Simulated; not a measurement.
# BeRh, PBEsol: a self-consistent calculation at fixed positions

Program: an electronic-structure code (development build), plane waves with its own PAW datasets. The cell is a known structure type with other elements put in, then strained and with its atoms displaced. It was generated, and needn't be a real material.

## Input

Lengths are in Å, energies in eV and positions fractional. Keys for the starting density, mixing and convergence are left out.

```yaml
crystal:
  lattice:
    - [2.678517, 0.027066, -0.036341]
    - [0.027066, 2.711571, 0.002092]
    - [-0.036341, 0.002092, 2.72358]
  atoms:
    - { symbol: Be, position: [0.010734, 0.033861, 0.93822] }
    - { symbol: Rh, position: [0.533709, 0.413808, 0.492119] }
kpoints:
  mp_grid: { grid: [7, 7, 7], shift: [0.0, 0.0, 0.0] }
magnetization:
  spin_polarized: false
scf:
  occupations: { method: fermi_dirac }
  lower_state_search: "off"
hamiltonian:
  pseudopotentials: { kind: paw }
  xc: pbesol
basis:
  ecutwfc: 420
```

## Result

- Free energy: -6429.7994 eV per cell, -3214.8997 eV per atom (its zero depends on the PAW datasets)
- Energy extrapolated to zero smearing: -6429.7833 eV per cell
- Valence electrons: 19
- k-points at the start of the run: 172
- Spin: not polarised

Electrons near each atom are the smooth valence density's integral over a sphere (radii in Å: Be 1.31, Rh 1.40). The spheres may overlap, only waves up to 11 Å⁻¹ are summed, and the values aren't ionic charges.

| Atom | Electrons |
|---|---|
| Be 1 | 3.08 |
| Rh 2 | 16.83 |

Long-wave Fourier components of the smooth valence density, as its integral over the cell times exp(-iG·r), in electrons:

| h k l | d, Å | Re | Im |
|---|---|---|---|
| 0 0 1 | 2.723 | -9.36 | -0.27 |
| 0 1 0 | 2.711 | -7.89 | -5.21 |
| 1 0 0 | 2.677 | -8.97 | 2.02 |
| 1 0 -1 | 1.935 | 6.11 | -1.65 |
| 1 1 0 | 1.925 | 5.93 | 1.99 |
| 0 1 1 | 1.923 | 5.22 | 3.47 |
| 0 1 -1 | 1.919 | 5.46 | 2.88 |
| 1 -1 0 | 1.886 | 4.40 | -4.08 |
| 1 0 1 | 1.884 | 5.92 | -0.95 |
| 1 1 -1 | 1.585 | -4.22 | -1.16 |
| 1 -1 -1 | 1.565 | -2.98 | 3.05 |
| 1 1 1 | 1.558 | -3.93 | -1.54 |
| 1 -1 1 | 1.536 | -3.16 | 2.56 |
| 0 0 2 | 1.361 | 2.77 | 0.24 |

This state isn't known to be the ground state.
